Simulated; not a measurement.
# O6NdNbBa2, PBE: a self-consistent calculation at fixed positions

Program: an electronic-structure code (development build), plane waves with its own PAW datasets. The cell is strained, with displaced atoms. It was generated, and needn't be a real material.

## Input

Lengths are in Å, energies in eV and positions fractional. Keys for the starting density, mixing and convergence are left out.

```yaml
crystal:
  lattice:
    - [3.081714, 3.101201, 4.407936]
    - [3.07825, -3.055809, 4.378257]
    - [3.175985, 3.059293, -4.430737]
  atoms:
    - { symbol: O, position: [0.312438, 0.94676, 0.169774] }
    - { symbol: O, position: [0.238223, 0.517501, 0.818303] }
    - { symbol: O, position: [0.722351, 0.037581, 0.794217] }
    - { symbol: O, position: [0.789535, 0.455897, 0.168319] }
    - { symbol: Nd, position: [0.026625, 0.480385, 0.507062] }
    - { symbol: O, position: [0.254721, 0.571635, 0.283719] }
    - { symbol: O, position: [0.693607, 0.431095, 0.71512] }
    - { symbol: Nb, position: [0.503609, 0.514355, 0.027027] }
    - { symbol: Ba, position: [0.72135, 0.023621, 0.258299] }
    - { symbol: Ba, position: [0.249059, 0.990201, 0.731516] }
kpoints:
  mp_grid: { grid: [4, 4, 4], shift: [0.5, 0.5, 0.5] }
magnetization:
  spin_polarized: false
scf:
  occupations: { method: fermi_dirac }
  lower_state_search: "off"
hamiltonian:
  pseudopotentials: { kind: paw }
  xc: pbe
basis:
  ecutwfc: 420
```

## Result

- Free energy: -27199.2283 eV per cell, -2719.9228 eV per atom (its zero depends on the PAW datasets)
- Energy extrapolated to zero smearing: -27198.8856 eV per cell
- Valence electrons: 83
- k-points at the start of the run: 32
- Spin: not polarised

Electrons near each atom are the smooth valence density's integral over a sphere (radii in Å: O 0.95, Nd 1.40, Nb 1.40, Ba 1.40). The spheres may overlap, only waves up to 11 Å⁻¹ are summed, and the values aren't ionic charges.

| Atom | Electrons |
|---|---|
| O 1 | 5.70 |
| O 2 | 5.64 |
| O 3 | 5.62 |
| O 4 | 5.68 |
| Nd 5 | 11.53 |
| O 6 | 5.67 |
| O 7 | 5.66 |
| Nb 8 | 12.01 |
| Ba 9 | 7.35 |
| Ba 10 | 7.34 |

Long-wave Fourier components of the smooth valence density, as its integral over the cell times exp(-iG·r), in electrons:

| h k l | d, Å | Re | Im |
|---|---|---|---|
| 0 0 1 | 5.151 | 5.26 | -0.43 |
| 1 0 0 | 5.074 | -4.22 | -1.70 |
| 1 1 0 | 5.059 | 6.65 | 0.47 |
| 0 1 -1 | 5.029 | -3.76 | 0.75 |
| 1 1 -1 | 4.419 | 16.8 | -3.34 |
| 1 0 1 | 4.390 | -16.9 | 2.99 |
| 0 1 0 | 4.385 | -16.9 | -1.13 |
| 1 0 -1 | 3.144 | -12.2 | 0.22 |
| 1 1 1 | 3.127 | 10.0 | -1.76 |
| 0 1 -2 | 3.124 | -12.6 | -1.09 |
| 2 1 0 | 3.104 | -14.3 | 4.02 |
| 1 2 -1 | 3.081 | -14.6 | -1.06 |
| 1 -1 1 | 3.078 | 11.1 | 1.47 |
| 1 1 -2 | 2.685 | 11.4 | -1.40 |

This state isn't known to be the ground state.
